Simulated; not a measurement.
# KErS2, r2SCAN: a self-consistent calculation at fixed positions

Program: an electronic-structure code (development build), plane waves with its own PAW datasets. The cell is strained, with displaced atoms. It was generated, and needn't be a real material.

## Input

Lengths are in Å, energies in eV and positions fractional. Keys for the starting density, mixing and convergence are left out.

```yaml
crystal:
  lattice:
    - [2.041275, 3.527526, 0.003447]
    - [-2.04507, 3.529717, 0.006192]
    - [-2.048815, 1.187455, 7.460286]
  atoms:
    - { symbol: K, position: [0.009643, 0.988867, 0.005467] }
    - { symbol: Er, position: [0.518479, 0.003964, 0.495271] }
    - { symbol: S, position: [0.199122, 0.552717, 0.712796] }
    - { symbol: S, position: [0.767375, 0.465847, 0.298113] }
kpoints:
  mp_grid: { grid: [5, 5, 3], shift: [0.0, 0.0, 0.0] }
magnetization:
  spin_polarized: false
scf:
  occupations: { method: fermi_dirac }
  lower_state_search: standard
hamiltonian:
  pseudopotentials: { kind: paw }
  xc: r2scan
basis:
  ecutwfc: 500
```

## Result

- Free energy: -15458.5291 eV per cell, -3864.6323 eV per atom (its zero depends on the PAW datasets)
- Energy extrapolated to zero smearing: -15458.3430 eV per cell
- Valence electrons: 43
- k-points at the start of the run: 38
- Spin: not polarised

Electrons near each atom are the smooth valence density's integral over a sphere (radii in Å: K 1.40, Er 1.40, S 1.32). The spheres may overlap, only waves up to 11 Å⁻¹ are summed, and the values aren't ionic charges.

| Atom | Electrons |
|---|---|
| K 1 | 7.85 |
| Er 2 | 19.82 |
| S 3 | 5.32 |
| S 4 | 5.37 |

Long-wave Fourier components of the smooth valence density, as the integral over the cell of the density times exp(-iG·r), in electrons:

| h k l | d, Å | Re | Im |
|---|---|---|---|
| 0 0 1 | 7.457 | -15.0 | -0.75 |
| 0 0 2 | 3.729 | 15.9 | 1.00 |
| 0 1 1 | 3.496 | -10.1 | 0.14 |
| 1 0 0 | 3.491 | -8.47 | 1.66 |
| 1 1 0 | 3.484 | -9.47 | 2.28 |
| 0 1 0 | 3.371 | 14.8 | 0.37 |
| 1 0 -1 | 3.370 | 14.5 | -3.31 |
| 1 1 1 | 3.368 | 14.6 | -1.95 |
| 0 1 2 | 2.993 | 24.6 | -0.16 |
| 1 0 1 | 2.988 | 24.1 | -1.38 |
| 1 1 -1 | 2.981 | 24.2 | -1.81 |
| 1 1 2 | 2.774 | -6.88 | 0.81 |
| 1 0 -2 | 2.773 | -7.39 | 2.71 |
| 0 1 -1 | 2.772 | -6.67 | 1.17 |

This state isn't known to be the ground state. Spin polarisation was switched off, and a magnetic state may lie much lower.
